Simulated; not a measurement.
# Na4S4C4N4, r2SCAN: a self-consistent calculation at fixed positions

Program: an electronic-structure code (development build), plane waves with its own PAW datasets. The cell is strained, with displaced atoms. It was generated, and needn't be a real material.

## Input

Lengths are in Å, energies in eV and positions fractional. Keys for the starting density, mixing and convergence are left out.

```yaml
crystal:
  lattice:
    - [13.373805, -0.223782, -0.042073]
    - [-0.068406, 4.24027, -0.006188]
    - [-0.017798, -0.008564, 5.89218]
  atoms:
    - { symbol: Na, position: [0.390475, 0.2594, 0.936136] }
    - { symbol: Na, position: [0.109547, 0.747703, 0.426872] }
    - { symbol: Na, position: [0.894604, 0.252178, 0.567597] }
    - { symbol: Na, position: [0.608534, 0.74141, 0.067337] }
    - { symbol: S, position: [0.187225, 0.245153, 0.117163] }
    - { symbol: S, position: [0.312972, 0.747, 0.612787] }
    - { symbol: S, position: [0.685861, 0.253589, 0.391532] }
    - { symbol: S, position: [0.815804, 0.754785, 0.886179] }
    - { symbol: C, position: [0.11797, 0.238846, 0.875413] }
    - { symbol: C, position: [0.390753, 0.747827, 0.370876] }
    - { symbol: C, position: [0.614444, 0.247979, 0.62393] }
    - { symbol: C, position: [0.883649, 0.752626, 0.125049] }
    - { symbol: "N", position: [0.062564, 0.24019, 0.714482] }
    - { symbol: "N", position: [0.435763, 0.748251, 0.205619] }
    - { symbol: "N", position: [0.558328, 0.249028, 0.800423] }
    - { symbol: "N", position: [0.937465, 0.750589, 0.293674] }
kpoints:
  mp_grid: { grid: [2, 4, 3], shift: [0.5, 0.5, 0.5] }
magnetization:
  spin_polarized: false
scf:
  occupations: { method: fermi_dirac }
  lower_state_search: "off"
hamiltonian:
  pseudopotentials: { kind: paw }
  xc: r2scan
basis:
  ecutwfc: 500
```

## Result

- Free energy: -12129.5175 eV per cell, -758.0948 eV per atom (its zero depends on the PAW datasets)
- Energy extrapolated to zero smearing: -12129.5175 eV per cell
- Valence electrons: 96
- k-points at the start of the run: 12
- Spin: not polarised

Electrons near each atom are the smooth valence density's integral over a sphere (radii in Å: Na 1.40, S 1.32, C 1.06, N 1.02). The spheres may overlap, only waves up to 11 Å⁻¹ are summed, and the values aren't ionic charges.

| Atom | Electrons |
|---|---|
| Na 1 | 8.21 |
| Na 2 | 8.20 |
| Na 3 | 8.20 |
| Na 4 | 8.19 |
| S 5 | 5.56 |
| S 6 | 5.44 |
| S 7 | 5.58 |
| S 8 | 5.60 |
| C 9 | 4.64 |
| C 10 | 4.75 |
| C 11 | 4.36 |
| C 12 | 4.59 |
| N 13 | 5.26 |
| N 14 | 5.39 |
| N 15 | 5.06 |
| N 16 | 5.20 |

Long-wave Fourier components of the smooth valence density, as the integral over the cell of the density times exp(-iG·r), in electrons:

| h k l | d, Å | Re | Im |
|---|---|---|---|
| 1 0 0 | 13.368 | -0.04 | -0.41 |
| 2 0 0 | 6.684 | 7.88 | 0.23 |
| 0 0 1 | 5.892 | 0.50 | -0.41 |
| 1 0 -1 | 5.404 | -14.2 | -0.28 |
| 1 0 1 | 5.379 | -14.6 | -0.13 |
| 3 0 0 | 4.456 | -0.29 | 0.36 |
| 2 0 -1 | 4.434 | 0.34 | 0.02 |
| 2 0 1 | 4.406 | -0.37 | 0.24 |
| 0 1 0 | 4.239 | -0.47 | 0.04 |
| 1 -1 0 | 4.079 | 1.39 | -0.05 |
| 1 1 0 | 4.003 | 0.79 | -0.16 |
| 2 -1 0 | 3.634 | 3.11 | -0.25 |
| 3 0 -1 | 3.565 | -3.09 | -0.42 |
| 3 0 1 | 3.543 | -3.88 | -0.15 |

This state isn't known to be the ground state.
